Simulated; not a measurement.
# Cu4Se2O6, PBE +U: a self-consistent calculation at fixed positions

Program: an electronic-structure code (development build), plane waves with its own PAW datasets. The cell is a known structure type with other elements put in, at an estimated volume. It was generated, and needn't be a real material.

## Input

Lengths are in Å, energies in eV and positions fractional. Keys for the starting density, mixing and convergence are left out.

```yaml
crystal:
  lattice:
    - [5.23658614, 0.0, 0.0]
    - [0.0, 9.29542287, 0.0]
    - [0.0, 0.0, 3.29505879]
  atoms:
    - { symbol: Cu, position: [0.1907, 0.5528, 0.0] }
    - { symbol: Cu, position: [0.8093, 0.4472, 0.0] }
    - { symbol: Cu, position: [0.8093, 0.0528, 0.0] }
    - { symbol: Cu, position: [0.1907, 0.9472, 0.0] }
    - { symbol: Se, position: [0.4452, 0.25, 0.4991] }
    - { symbol: Se, position: [0.5548, 0.75, 0.4991] }
    - { symbol: O, position: [0.501, 0.13, 0.878] }
    - { symbol: O, position: [0.499, 0.87, 0.878] }
    - { symbol: O, position: [0.499, 0.63, 0.878] }
    - { symbol: O, position: [0.501, 0.37, 0.878] }
    - { symbol: O, position: [0.734, 0.25, 0.438] }
    - { symbol: O, position: [0.266, 0.75, 0.438] }
kpoints:
  mp_grid: { grid: [4, 2, 6], shift: [0.5, 0.5, 0.5] }
magnetization:
  spin_polarized: true
scf:
  occupations: { method: fermi_dirac }
hamiltonian:
  pseudopotentials: { kind: paw }
  xc: pbe
  hubbard:
    projectors: all-electron-ortho-atomic
    sites: [{ species: Cu, l: d, u_eff: 6.24 }]
basis:
  ecutwfc: 420
```

## Result

- Free energy: -40821.6264 eV per cell, -3401.8022 eV per atom (its zero depends on the PAW datasets)
- Energy extrapolated to zero smearing: -40821.5487 eV per cell
- Valence electrons: 144
- k-points at the start of the run: 6
- Spin: collinear, with every site's spin moment under 0.01 μB

Electrons near each atom are the smooth valence density's integral over a sphere (radii in Å: Cu 1.40, Se 1.40, O 0.95). The spheres may overlap, only waves up to 11 Å⁻¹ are summed, and the values aren't ionic charges.

| Atom | Electrons |
|---|---|
| Cu 1 | 18.73 |
| Cu 2 | 18.73 |
| Cu 3 | 18.73 |
| Cu 4 | 18.73 |
| Se 5 | 17.65 |
| Se 6 | 17.65 |
| O 7 | 5.85 |
| O 8 | 5.85 |
| O 9 | 5.85 |
| O 10 | 5.85 |
| O 11 | 5.98 |
| O 12 | 5.98 |

Long-wave Fourier components of the smooth valence density, as its integral over the cell times exp(-iG·r), in electrons:

| h k l | d, Å | Re | Im |
|---|---|---|---|
| 1 0 0 | 5.237 | -23.4 | 0.00 |
| 0 2 0 | 4.648 | 14.7 | 0.00 |
| 1 1 0 | 4.562 | 22.1 | 0.00 |
| 1 -1 0 | 4.562 | -22.1 | 0.00 |
| 1 2 0 | 3.476 | 41.7 | 0.00 |
| 1 -2 0 | 3.476 | 41.7 | 0.00 |
| 0 0 1 | 3.295 | 43.1 | 9.31 |
| 1 0 1 | 2.789 | 28.2 | -11.4 |
| 1 0 -1 | 2.789 | 28.2 | 11.4 |
| 0 2 1 | 2.688 | 70.5 | 2.82 |
| 0 2 -1 | 2.688 | 70.5 | -2.82 |
| 1 1 1 | 2.671 | 16.0 | -2.87 |
| 1 1 -1 | 2.671 | 16.0 | 2.87 |
| 1 -1 1 | 2.671 | -16.0 | 2.87 |

This state isn't known to be the ground state.
